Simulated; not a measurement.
# Mg4Pt2H2, a composed functional: a self-consistent calculation at fixed positions

Program: an electronic-structure code (development build), plane waves with its own PAW datasets. The cell is a known structure type with other elements put in, at an estimated volume. It was generated, and needn't be a real material.

## Input

Lengths are in Å, energies in eV and positions fractional. Keys for the starting density, mixing and convergence are left out.

```yaml
crystal:
  lattice:
    - [2.033385, 3.521925, 0.0]
    - [-2.033385, 3.521925, 0.0]
    - [0.0, 0.0, 8.166045]
  atoms:
    - { symbol: Mg, position: [0.33333, 0.33334, 0.5782] }
    - { symbol: Mg, position: [0.66666, 0.66667, 0.0782] }
    - { symbol: Mg, position: [0.33333, 0.33334, 0.9218] }
    - { symbol: Mg, position: [0.66667, 0.66667, 0.4218] }
    - { symbol: Pt, position: [0.33333, 0.33334, 0.25] }
    - { symbol: Pt, position: [0.66666, 0.66667, 0.75] }
    - { symbol: H, position: [0.0, 0.0, 0.25] }
    - { symbol: H, position: [0.0, 0.0, 0.75] }
kpoints:
  mp_grid: { grid: [3, 3, 1], shift: [0, 0, 0] }
magnetization:
  spin_polarized: false
scf:
  occupations: { method: gaussian, width: 0.2786 }
hamiltonian:
  pseudopotentials: { kind: paw }
  xc: { preset: r2scan0, exx: 0.08 }
basis:
  ecutwfc: 500
```

## Result

The hybrid ran on the mesh above. Its free energy and density were then corrected to a 5×5×3 mesh, by adding the change that an r2SCAN run showed between the two meshes.

- Free energy: -32809.3833 eV per cell, -4101.1729 eV per atom (its zero depends on the PAW datasets)
- Valence electrons: 78
- k-points at the start of the run: 3
- Spin: not polarised

Electrons near each atom are the smooth valence density's integral over a sphere (radii in Å: Mg 1.40, Pt 1.40, H 0.66). The spheres may overlap, only waves up to 11 Å⁻¹ are summed, and the values aren't ionic charges.

| Atom | Electrons |
|---|---|
| Mg 1 | 9.20 |
| Mg 2 | 9.20 |
| Mg 3 | 9.20 |
| Mg 4 | 9.20 |
| Pt 5 | 17.12 |
| Pt 6 | 17.12 |
| H 7 | 0.48 |
| H 8 | 0.48 |

Long-wave Fourier components of the smooth valence density, as its integral over the cell times exp(-iG·r), in electrons:

| h k l | d, Å | Re | Im |
|---|---|---|---|
| 0 0 2 | 4.083 | -11.0 | 0.00 |
| 0 1 0 | 3.522 | -26.3 | 0.00 |
| 1 0 0 | 3.522 | -26.3 | 0.00 |
| 1 1 0 | 3.522 | -26.3 | 0.00 |
| 0 1 1 | 3.234 | -8.26 | 0.00 |
| 0 1 -1 | 3.234 | 8.26 | 0.00 |
| 1 0 1 | 3.234 | -8.26 | 0.00 |
| 1 0 -1 | 3.234 | 8.26 | 0.00 |
| 1 1 1 | 3.234 | 8.26 | 0.00 |
| 1 1 -1 | 3.234 | -8.26 | 0.00 |
| 0 1 2 | 2.667 | 1.00 | 0.00 |
| 0 1 -2 | 2.667 | 1.00 | 0.00 |
| 1 0 2 | 2.667 | 1.00 | 0.00 |
| 1 0 -2 | 2.667 | 1.00 | 0.00 |

This state isn't known to be the ground state.
